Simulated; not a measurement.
# FeF6Rb2Na, r2SCAN +U: a self-consistent calculation at fixed positions

Program: an electronic-structure code (development build), plane waves with its own PAW datasets. The cell matches entry 1518172 of the Crystallography Open Database, at 1.016 times its volume per atom.

## Input

Lengths are in Å, energies in eV and positions fractional. Keys for the starting density, mixing and convergence are left out.

```yaml
crystal:
  lattice:
    - [0.0, 4.253871, 4.253871]
    - [4.253871, 0.0, 4.253871]
    - [4.253871, 4.253871, 0.0]
  atoms:
    - { symbol: Fe, position: [0.0, 0.0, 0.0] }
    - { symbol: F, position: [0.7716, 0.2284, 0.2284] }
    - { symbol: F, position: [0.2284, 0.7716, 0.2284] }
    - { symbol: F, position: [0.2284, 0.7716, 0.7716] }
    - { symbol: F, position: [0.7716, 0.2284, 0.7716] }
    - { symbol: F, position: [0.2284, 0.2284, 0.7716] }
    - { symbol: F, position: [0.7716, 0.7716, 0.2284] }
    - { symbol: Rb, position: [0.25, 0.25, 0.25] }
    - { symbol: Rb, position: [0.75, 0.75, 0.75] }
    - { symbol: Na, position: [0.5, 0.5, 0.5] }
kpoints:
  mp_grid: { grid: [4, 4, 4], shift: [0.0, 0.0, 0.0] }
magnetization:
  spin_polarized: true
scf:
  occupations: { method: fermi_dirac }
hamiltonian:
  pseudopotentials: { kind: paw }
  xc: r2scan
  hubbard:
    projectors: atomic
    sites: [{ species: Fe, l: d, u_eff: 6.75 }]
    double_counting: amf
basis:
  ecutwfc: 500
```

## Result

- Free energy: -17404.3633 eV per cell, -1740.4363 eV per atom (its zero depends on the PAW datasets)
- Energy extrapolated to zero smearing: -17404.3633 eV per cell
- Valence electrons: 85
- k-points at the start of the run: 36 (the crystal's symmetry wasn't imposed)
- Spin: collinear
- Total spin moment of the cell: about 1.0 μB

Electrons near each atom are the smooth valence density's integral over a sphere (radii in Å: Fe 1.40, F 0.96, Rb 1.40, Na 1.40). The spheres may overlap, only waves up to 11 Å⁻¹ are summed, and the values aren't ionic charges. The spin moments are the program's own, from other spheres that don't overlap.

| Atom | Electrons | Spin moment, μB |
|---|---|---|
| Fe 1 | 15.94 | 0.77 |
| F 2 | 6.75 | 0.03 |
| F 3 | 6.75 | 0.03 |
| F 4 | 6.75 | 0.03 |
| F 5 | 6.75 | 0.03 |
| F 6 | 6.75 | 0.03 |
| F 7 | 6.75 | 0.03 |
| Rb 8 | 7.47 | 0.00 |
| Rb 9 | 7.47 | 0.00 |
| Na 10 | 8.37 | 0.00 |

Eigenvalues of the Hubbard occupation matrices (spin up; spin down):

- Fe 1 3d: 0.20 0.20 1.00 1.00 1.00; 0.09 0.28 0.28 1.00 1.00

Long-wave Fourier components of the smooth valence density, as its integral over the cell times exp(-iG·r), in electrons:

| h k l | d, Å | Re | Im |
|---|---|---|---|
| 0 0 1 | 4.912 | 11.0 | 0.00 |
| 0 1 0 | 4.912 | 11.0 | 0.00 |
| 1 0 0 | 4.912 | 11.0 | 0.00 |
| 1 1 1 | 4.912 | 11.0 | 0.00 |
| 0 1 1 | 4.254 | 21.7 | 0.00 |
| 1 0 1 | 4.254 | 21.7 | 0.00 |
| 1 1 0 | 4.254 | 21.7 | 0.00 |
| 0 1 -1 | 3.008 | 15.8 | 0.00 |
| 1 0 -1 | 3.008 | 15.8 | 0.00 |
| 1 1 2 | 3.008 | 15.8 | 0.00 |
| 1 2 1 | 3.008 | 15.8 | 0.00 |
| 1 -1 0 | 3.008 | 15.8 | 0.00 |
| 2 1 1 | 3.008 | 15.8 | 0.00 |
| 0 1 2 | 2.565 | 2.58 | 0.00 |

This state isn't known to be the ground state.
